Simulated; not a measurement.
# EuBAl4Si2, PBE: a self-consistent calculation at fixed positions

Program: an electronic-structure code (development build), plane waves with its own PAW datasets. The cell is a known structure type with other elements put in, at an estimated volume. It was generated, and needn't be a real material.

## Input

Lengths are in Å, energies in eV and positions fractional. Keys for the starting density, mixing and convergence are left out.

```yaml
crystal:
  lattice:
    - [4.12705076, 0.0, 0.0]
    - [0.0, 4.12705076, 0.0]
    - [0.0, 0.0, 8.1918411]
  atoms:
    - { symbol: Eu, position: [0.0, 0.0, 0.5] }
    - { symbol: B, position: [0.0, 0.0, 0.0] }
    - { symbol: Al, position: [0.0, 0.5, 0.168] }
    - { symbol: Al, position: [0.5, 0.0, 0.168] }
    - { symbol: Al, position: [0.0, 0.5, 0.832] }
    - { symbol: Al, position: [0.5, 0.0, 0.832] }
    - { symbol: Si, position: [0.5, 0.5, 0.3574] }
    - { symbol: Si, position: [0.5, 0.5, 0.6426] }
kpoints:
  mp_grid: { grid: [4, 4, 3], shift: [0.0, 0.0, 0.0] }
magnetization:
  spin_polarized: true
scf:
  occupations: { method: fermi_dirac }
hamiltonian:
  pseudopotentials: { kind: paw }
  xc: pbe
basis:
  ecutwfc: 420
```

## Result

- Free energy: -12344.3887 eV per cell, -1543.0486 eV per atom (its zero depends on the PAW datasets)
- Energy extrapolated to zero smearing: -12344.3082 eV per cell
- Valence electrons: 40
- k-points at the start of the run: 12
- Spin: collinear
- Total spin moment of the cell: about 7.1 μB

Electrons near each atom are the smooth valence density's integral over a sphere (radii in Å: Eu 1.40, B 1.15, Al 1.40, Si 1.40). The spheres may overlap, only waves up to 11 Å⁻¹ are summed, and the values aren't ionic charges. The spin moments are the program's own, from other spheres that don't overlap.

| Atom | Electrons | Spin moment, μB |
|---|---|---|
| Eu 1 | 14.87 | 6.70 |
| B 2 | 2.56 | 0.01 |
| Al 3 | 2.12 | 0.00 |
| Al 4 | 2.12 | 0.00 |
| Al 5 | 2.12 | 0.00 |
| Al 6 | 2.12 | 0.00 |
| Si 7 | 3.56 | -0.01 |
| Si 8 | 3.56 | -0.01 |

Long-wave Fourier components of the smooth valence density, as its integral over the cell times exp(-iG·r), in electrons:

| h k l | d, Å | Re | Im |
|---|---|---|---|
| 0 0 1 | 8.192 | -12.2 | 0.00 |
| 0 1 0 | 4.127 | 10.0 | 0.00 |
| 1 0 0 | 4.127 | 10.0 | 0.00 |
| 0 0 2 | 4.096 | 10.7 | 0.00 |
| 0 1 1 | 3.686 | -7.39 | 0.00 |
| 0 1 -1 | 3.686 | -7.39 | 0.00 |
| 1 0 1 | 3.686 | -7.39 | 0.00 |
| 1 0 -1 | 3.686 | -7.39 | 0.00 |
| 1 1 0 | 2.918 | 11.1 | 0.00 |
| 1 -1 0 | 2.918 | 11.1 | 0.00 |
| 0 1 2 | 2.907 | 11.2 | 0.00 |
| 0 1 -2 | 2.907 | 11.2 | 0.00 |
| 1 0 2 | 2.907 | 11.2 | 0.00 |
| 1 0 -2 | 2.907 | 11.2 | 0.00 |

This state isn't known to be the ground state.
